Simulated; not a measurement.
# WC, RPBE: a self-consistent calculation at fixed positions

Program: an electronic-structure code (development build), plane waves with its own PAW datasets. The cell matches entry 2100636 of the Crystallography Open Database, at 1.018 times its volume per atom.

## Input

Lengths are in Å, energies in eV and positions fractional. Keys for the starting density, mixing and convergence are left out.

```yaml
crystal:
  lattice:
    - [2.9211351, 0.0, 0.0]
    - [-1.46056755, 2.52977906, 0.0]
    - [0.0, 0.0, 2.857046]
  atoms:
    - { symbol: W, position: [0.0, 0.0, 0.0] }
    - { symbol: C, position: [0.6667, 0.3333, 0.5] }
kpoints:
  mp_grid: { grid: [7, 7, 6], shift: [0.0, 0.0, 0.5] }
magnetization:
  spin_polarized: false
scf:
  occupations: { method: fermi_dirac }
  lower_state_search: "off"
hamiltonian:
  pseudopotentials: { kind: paw }
  xc: rpbe
basis:
  ecutwfc: 420
```

## Result

- Free energy: -10650.0242 eV per cell, -5325.0121 eV per atom (its zero depends on the PAW datasets)
- Energy extrapolated to zero smearing: -10650.0190 eV per cell
- Valence electrons: 18
- k-points at the start of the run: 48
- Spin: not polarised

Electrons near each atom are the smooth valence density's integral over a sphere (radii in Å: W 1.40, C 1.06). The spheres may overlap, only waves up to 11 Å⁻¹ are summed, and the values aren't ionic charges.

| Atom | Electrons |
|---|---|
| W 1 | 12.91 |
| C 2 | 4.06 |

Long-wave Fourier components of the smooth valence density, as its integral over the cell times exp(-iG·r), in electrons:

| h k l | d, Å | Re | Im |
|---|---|---|---|
| 0 0 1 | 2.857 | 4.65 | 0.00 |
| 0 1 0 | 2.530 | 4.88 | -1.62 |
| 1 0 0 | 2.530 | 4.88 | 1.62 |
| 1 -1 0 | 2.530 | 4.88 | -1.62 |
| 0 1 1 | 1.894 | 3.97 | 0.93 |
| 0 1 -1 | 1.894 | 3.97 | 0.93 |
| 1 0 1 | 1.894 | 3.97 | -0.93 |
| 1 0 -1 | 1.894 | 3.97 | -0.93 |
| 1 -1 1 | 1.894 | 3.97 | 0.93 |
| 1 -1 -1 | 1.894 | 3.97 | 0.93 |
| 1 1 0 | 1.461 | 2.09 | 0.00 |
| 1 -2 0 | 1.461 | 2.09 | 0.00 |
| 2 -1 0 | 1.461 | 2.09 | 0.00 |
| 0 0 2 | 1.429 | 1.91 | 0.00 |

This state isn't known to be the ground state.
